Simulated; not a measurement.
# Al3Y3Ge2Ni, a composed functional: a self-consistent calculation at fixed positions

Program: an electronic-structure code (development build), plane waves with its own PAW datasets. The cell is disordered. It was generated, and needn't be a real material.

## Input

Lengths are in Å, energies in eV and positions fractional. Keys for the starting density, mixing and convergence are left out.

```yaml
crystal:
  lattice:
    - [5.769107, 0.341538, 0.048433]
    - [0.042015, 5.778414, -0.279043]
    - [0.27392, 1.034935, 6.056655]
  atoms:
    - { symbol: Al, position: [0.170173, 0.128111, 0.337755] }
    - { symbol: Al, position: [0.893969, 0.883589, 0.060299] }
    - { symbol: Al, position: [0.728923, 0.566207, 0.461762] }
    - { symbol: "Y", position: [0.219286, 0.5373, 0.574848] }
    - { symbol: "Y", position: [0.84488, 0.390801, 0.985898] }
    - { symbol: "Y", position: [0.40882, 0.76385, 0.096776] }
    - { symbol: Ge, position: [0.220038, 0.012739, 0.722058] }
    - { symbol: Ge, position: [0.751494, 0.924443, 0.656567] }
    - { symbol: Ni, position: [0.356228, 0.277545, 0.982787] }
kpoints:
  mp_grid: { grid: [3, 3, 3], shift: [0.5, 0.5, 0.5] }
magnetization:
  spin_polarized: false
scf:
  occupations: { method: cold, width: 0.0204 }
  lower_state_search: "off"
hamiltonian:
  pseudopotentials: { kind: paw }
  xc: { exchange: slater, correlation: lyp }
basis:
  ecutwfc: 420
```

## Result

- Free energy: -26706.9808 eV per cell, -2967.4423 eV per atom (its zero depends on the PAW datasets)
- Energy extrapolated to zero smearing: -26706.9806 eV per cell
- Valence electrons: 88
- k-points at the start of the run: 14
- Spin: not polarised

Electrons near each atom are the smooth valence density's integral over a sphere (radii in Å: Al 1.40, Y 1.40, Ge 1.40, Ni 1.38). The spheres may overlap, only waves up to 11 Å⁻¹ are summed, and the values aren't ionic charges.

| Atom | Electrons |
|---|---|
| Al 1 | 2.15 |
| Al 2 | 2.11 |
| Al 3 | 2.03 |
| Y 4 | 8.94 |
| Y 5 | 8.90 |
| Y 6 | 9.00 |
| Ge 7 | 13.09 |
| Ge 8 | 12.76 |
| Ni 9 | 17.55 |

Long-wave Fourier components of the smooth valence density, as its integral over the cell times exp(-iG·r), in electrons:

| h k l | d, Å | Re | Im |
|---|---|---|---|
| 0 0 1 | 6.096 | 14.5 | 21.4 |
| 1 0 0 | 5.758 | -6.41 | -17.4 |
| 0 1 0 | 5.733 | 7.26 | -5.82 |
| 0 1 1 | 4.444 | -5.74 | -2.88 |
| 1 0 1 | 4.306 | -8.41 | -2.58 |
| 1 1 0 | 4.188 | -10.5 | 2.82 |
| 1 0 -1 | 4.075 | -14.2 | -12.1 |
| 0 1 -1 | 3.951 | -8.91 | -31.1 |
| 1 -1 0 | 3.948 | 10.8 | 0.21 |
| 1 1 1 | 3.674 | -8.88 | -12.0 |
| 1 -1 -1 | 3.381 | 0.00 | -19.5 |
| 1 1 -1 | 3.265 | 0.03 | -1.12 |
| 1 -1 1 | 3.251 | 6.03 | -4.42 |
| 0 0 2 | 3.048 | 11.4 | -17.4 |

This state isn't known to be the ground state.
